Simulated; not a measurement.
# F6B2La2, r2SCAN: a self-consistent calculation at fixed positions

Program: an electronic-structure code (development build), plane waves with its own PAW datasets. The cell is a known structure type with other elements put in, then strained and with its atoms displaced. It was generated, and needn't be a real material.

## Input

Lengths are in Å, energies in eV and positions fractional. Keys for the starting density, mixing and convergence are left out.

```yaml
crystal:
  lattice:
    - [6.79789, -0.12873, -0.07213]
    - [-0.103097, 5.443851, -0.01436]
    - [-1.422298, 0.014825, 4.245839]
  atoms:
    - { symbol: F, position: [0.378996, 0.241838, 0.294723] }
    - { symbol: F, position: [0.627263, 0.760741, 0.662813] }
    - { symbol: B, position: [0.261117, 0.253235, 0.033323] }
    - { symbol: B, position: [0.742042, 0.737412, 0.997605] }
    - { symbol: La, position: [0.76831, 0.231723, 0.585475] }
    - { symbol: La, position: [0.229192, 0.749016, 0.364728] }
    - { symbol: F, position: [0.166923, 0.009609, 0.822702] }
    - { symbol: F, position: [0.838588, 0.525391, 0.176127] }
    - { symbol: F, position: [0.814712, 0.975106, 0.14912] }
    - { symbol: F, position: [0.17413, 0.472412, 0.819843] }
kpoints:
  mp_grid: { grid: [3, 4, 4], shift: [0.0, 0.0, 0.0] }
magnetization:
  spin_polarized: false
scf:
  occupations: { method: cold, width: 0.0165 }
  lower_state_search: "off"
hamiltonian:
  pseudopotentials: { kind: paw }
  xc: r2scan
basis:
  ecutwfc: 500
```

## Result

- Free energy: -17699.7319 eV per cell, -1769.9732 eV per atom (its zero depends on the PAW datasets)
- Energy extrapolated to zero smearing: -17699.7318 eV per cell
- Valence electrons: 70
- k-points at the start of the run: 26
- Spin: not polarised

Electrons near each atom are the smooth valence density's integral over a sphere (radii in Å: F 0.96, B 1.15, La 1.40). The spheres may overlap, only waves up to 11 Å⁻¹ are summed, and the values aren't ionic charges.

| Atom | Electrons |
|---|---|
| F 1 | 7.02 |
| F 2 | 6.82 |
| B 3 | 5.27 |
| B 4 | 4.39 |
| La 5 | 8.15 |
| La 6 | 8.16 |
| F 7 | 6.76 |
| F 8 | 6.83 |
| F 9 | 6.83 |
| F 10 | 6.78 |

Long-wave Fourier components of the smooth valence density, as its integral over the cell times exp(-iG·r), in electrons:

| h k l | d, Å | Re | Im |
|---|---|---|---|
| 1 0 0 | 6.420 | 4.82 | 0.24 |
| 0 1 0 | 5.441 | 1.43 | 0.60 |
| 0 0 1 | 4.231 | 1.34 | -1.83 |
| 1 -1 0 | 4.230 | 2.00 | 0.83 |
| 1 0 -1 | 4.225 | 4.48 | -2.08 |
| 1 1 0 | 4.076 | -4.03 | 1.49 |
| 1 -1 -1 | 3.368 | 18.2 | -2.24 |
| 0 1 -1 | 3.349 | 1.96 | -0.97 |
| 0 1 1 | 3.330 | -1.89 | 0.80 |
| 1 1 -1 | 3.307 | -15.6 | 0.45 |
| 2 0 0 | 3.210 | -22.9 | -0.73 |
| 1 0 1 | 3.097 | 11.3 | -0.23 |
| 2 0 -1 | 3.091 | -25.9 | 1.07 |
| 2 -1 0 | 2.811 | -11.1 | -0.54 |

This state isn't known to be the ground state.
